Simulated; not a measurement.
# B2, r2SCAN: a self-consistent calculation at fixed positions

Program: an electronic-structure code (development build), plane waves with its own PAW datasets. The cell is a crystal's, with a point defect. It was generated, and needn't be a real material.

## Input

Lengths are in Å, energies in eV and positions fractional. Keys for the starting density, mixing and convergence are left out.

```yaml
crystal:
  lattice:
    - [1.627526, 2.828935, 0.007168]
    - [-1.646756, 2.840037, 0.005513]
    - [0.001965, 0.008693, 3.910909]
  atoms:
    - { symbol: B, position: [0.318639, 0.341027, 0.477207] }
    - { symbol: B, position: [0.662968, 0.681761, 0.510974] }
kpoints:
  mp_grid: { grid: [6, 6, 5], shift: [0.5, 0.0, 0.0] }
magnetization:
  spin_polarized: false
scf:
  occupations: { method: methfessel_paxton, width: 0.0161 }
  lower_state_search: "off"
hamiltonian:
  pseudopotentials: { kind: paw }
  xc: r2scan
basis:
  ecutwfc: 500
```

## Result

- Free energy: -309.6226 eV per cell, -154.8113 eV per atom (its zero depends on the PAW datasets)
- Energy extrapolated to zero smearing: -309.6225 eV per cell
- Valence electrons: 6
- k-points at the start of the run: 90
- Spin: not polarised

Electrons near each atom are the smooth valence density's integral over a sphere (radii in Å: B 1.15). The spheres may overlap, only waves up to 11 Å⁻¹ are summed, and the values aren't ionic charges.

| Atom | Electrons |
|---|---|
| B 1 | 2.53 |
| B 2 | 2.53 |

Long-wave Fourier components of the smooth valence density, as its integral over the cell times exp(-iG·r), in electrons:

| h k l | d, Å | Re | Im |
|---|---|---|---|
| 0 0 1 | 3.911 | -3.70 | -0.14 |
| 0 1 0 | 2.844 | -1.00 | 0.07 |
| 1 1 0 | 2.834 | -1.18 | 0.02 |
| 1 0 0 | 2.827 | -0.95 | -0.06 |
| 0 1 1 | 2.301 | 0.58 | -0.02 |
| 1 1 1 | 2.300 | 0.89 | 0.02 |
| 0 1 -1 | 2.299 | 0.76 | -0.08 |
| 1 0 1 | 2.295 | 0.54 | 0.05 |
| 1 1 -1 | 2.290 | 0.70 | -0.04 |
| 1 0 -1 | 2.288 | 0.72 | 0.01 |
| 0 0 2 | 1.955 | 1.21 | 0.09 |
| 1 2 0 | 1.641 | 0.06 | 0.00 |
| 1 -1 0 | 1.637 | -0.05 | -0.01 |
| 1 1 2 | 1.613 | -0.35 | -0.02 |

This state isn't known to be the ground state.
